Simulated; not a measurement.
# AgCd2Au, HSE06: a self-consistent calculation at fixed positions

Program: an electronic-structure code (development build), plane waves with its own PAW datasets. The cell matches entry 2310024 of the Crystallography Open Database, at 0.998 times its volume per atom.

## Input

Lengths are in Å, energies in eV and positions fractional. Keys for the starting density, mixing and convergence are left out.

```yaml
crystal:
  lattice:
    - [0.0, 3.32084, 3.32084]
    - [3.32084, 0.0, 3.32084]
    - [3.32084, 3.32084, 0.0]
  atoms:
    - { symbol: Ag, position: [0.0, 0.0, 0.0] }
    - { symbol: Cd, position: [0.25, 0.25, 0.25] }
    - { symbol: Cd, position: [0.75, 0.75, 0.75] }
    - { symbol: Au, position: [0.5, 0.5, 0.5] }
kpoints:
  mp_grid: { grid: [3, 3, 3], shift: [0, 0, 0] }
magnetization:
  spin_polarized: false
scf:
  occupations: { method: fermi_dirac }
hamiltonian:
  pseudopotentials: { kind: paw }
  xc: hse06
basis:
  ecutwfc: 420
```

## Result

The hybrid ran on the mesh above. Its free energy and density were then corrected to a 5×5×5 mesh, by adding the change that a PBE run showed between the two meshes.

- Free energy: -37263.0321 eV per cell, -9315.7580 eV per atom (its zero depends on the PAW datasets)
- Valence electrons: 78
- k-points at the start of the run: 4
- Spin: not polarised

Electrons near each atom are the smooth valence density's integral over a sphere (radii in Å: Ag 1.40, Cd 1.40, Au 1.40). The spheres may overlap, only waves up to 11 Å⁻¹ are summed, and the values aren't ionic charges.

| Atom | Electrons |
|---|---|
| Ag 1 | 18.11 |
| Cd 2 | 18.80 |
| Cd 3 | 18.80 |
| Au 4 | 17.90 |

Long-wave Fourier components of the smooth valence density, as the integral over the cell of the density times exp(-iG·r), in electrons:

| h k l | d, Å | Re | Im |
|---|---|---|---|
| 0 0 1 | 3.835 | 0.62 | 0.00 |
| 0 1 0 | 3.835 | 0.62 | 0.00 |
| 1 0 0 | 3.835 | 0.62 | 0.00 |
| 1 1 1 | 3.835 | 0.62 | 0.00 |
| 0 1 1 | 3.321 | -2.38 | 0.00 |
| 1 0 1 | 3.321 | -2.38 | 0.00 |
| 1 1 0 | 3.321 | -2.38 | 0.00 |
| 0 1 -1 | 2.348 | 41.2 | 0.00 |
| 1 0 -1 | 2.348 | 41.2 | 0.00 |
| 1 2 1 | 2.348 | 41.2 | 0.00 |
| 1 -1 0 | 2.348 | 41.2 | 0.00 |
| 2 1 1 | 2.348 | 41.2 | 0.00 |
| 1 1 2 | 2.348 | 41.2 | 0.00 |
| 0 2 1 | 2.002 | 1.34 | 0.00 |

This state isn't known to be the ground state.
